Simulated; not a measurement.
# Ru4S8, a composed functional: a self-consistent calculation at fixed positions

Program: an electronic-structure code (development build), plane waves with its own PAW datasets. The cell is a known structure type with other elements put in, at an estimated volume. It was generated, and needn't be a real material.

## Input

Lengths are in Å, energies in eV and positions fractional. Keys for the starting density, mixing and convergence are left out.

```yaml
crystal:
  lattice:
    - [5.579783, 0.0, 0.0]
    - [0.0, 5.579783, 0.0]
    - [0.0, 0.0, 5.579783]
  atoms:
    - { symbol: Ru, position: [0.0, 0.0, 0.0] }
    - { symbol: Ru, position: [0.5, 0.0, 0.5] }
    - { symbol: Ru, position: [0.5, 0.5, 0.0] }
    - { symbol: Ru, position: [0.0, 0.5, 0.5] }
    - { symbol: S, position: [0.381, 0.381, 0.381] }
    - { symbol: S, position: [0.119, 0.619, 0.881] }
    - { symbol: S, position: [0.881, 0.119, 0.619] }
    - { symbol: S, position: [0.619, 0.881, 0.119] }
    - { symbol: S, position: [0.619, 0.619, 0.619] }
    - { symbol: S, position: [0.881, 0.381, 0.119] }
    - { symbol: S, position: [0.119, 0.881, 0.381] }
    - { symbol: S, position: [0.381, 0.119, 0.881] }
kpoints:
  mp_grid: { grid: [3, 3, 3], shift: [0.0, 0.0, 0.0] }
magnetization:
  spin_polarized: false
scf:
  occupations: { method: fermi_dirac }
  lower_state_search: "off"
hamiltonian:
  pseudopotentials: { kind: paw }
  xc: { exchange: r2scan, correlation: pbesol }
basis:
  ecutwfc: 500
```

## Result

- Free energy: -30870.4659 eV per cell, -2572.5388 eV per atom (its zero depends on the PAW datasets)
- Energy extrapolated to zero smearing: -30870.4516 eV per cell
- Valence electrons: 112
- k-points at the start of the run: 4
- Spin: not polarised

Electrons near each atom are the smooth valence density's integral over a sphere (radii in Å: Ru 1.40, S 1.32). The spheres may overlap, only waves up to 11 Å⁻¹ are summed, and the values aren't ionic charges.

| Atom | Electrons |
|---|---|
| Ru 1 | 15.69 |
| Ru 2 | 15.69 |
| Ru 3 | 15.69 |
| Ru 4 | 15.69 |
| S 5 | 5.68 |
| S 6 | 5.68 |
| S 7 | 5.68 |
| S 8 | 5.68 |
| S 9 | 5.68 |
| S 10 | 5.68 |
| S 11 | 5.68 |
| S 12 | 5.68 |

Long-wave Fourier components of the smooth valence density, as its integral over the cell times exp(-iG·r), in electrons:

| h k l | d, Å | Re | Im |
|---|---|---|---|
| 1 1 1 | 3.221 | 32.2 | 0.00 |
| 1 1 -1 | 3.221 | 32.2 | 0.00 |
| 1 -1 1 | 3.221 | 32.2 | 0.00 |
| 1 -1 -1 | 3.221 | 32.2 | 0.00 |
| 0 0 2 | 2.790 | 37.5 | 0.00 |
| 0 2 0 | 2.790 | 37.5 | 0.00 |
| 2 0 0 | 2.790 | 37.5 | 0.00 |
| 0 2 1 | 2.495 | 9.43 | 0.00 |
| 0 2 -1 | 2.495 | -9.43 | 0.00 |
| 1 0 2 | 2.495 | 9.43 | 0.00 |
| 1 0 -2 | 2.495 | -9.43 | 0.00 |
| 2 1 0 | 2.495 | 9.43 | 0.00 |
| 2 -1 0 | 2.495 | -9.43 | 0.00 |
| 1 1 2 | 2.278 | -5.47 | 0.00 |

This state isn't known to be the ground state.
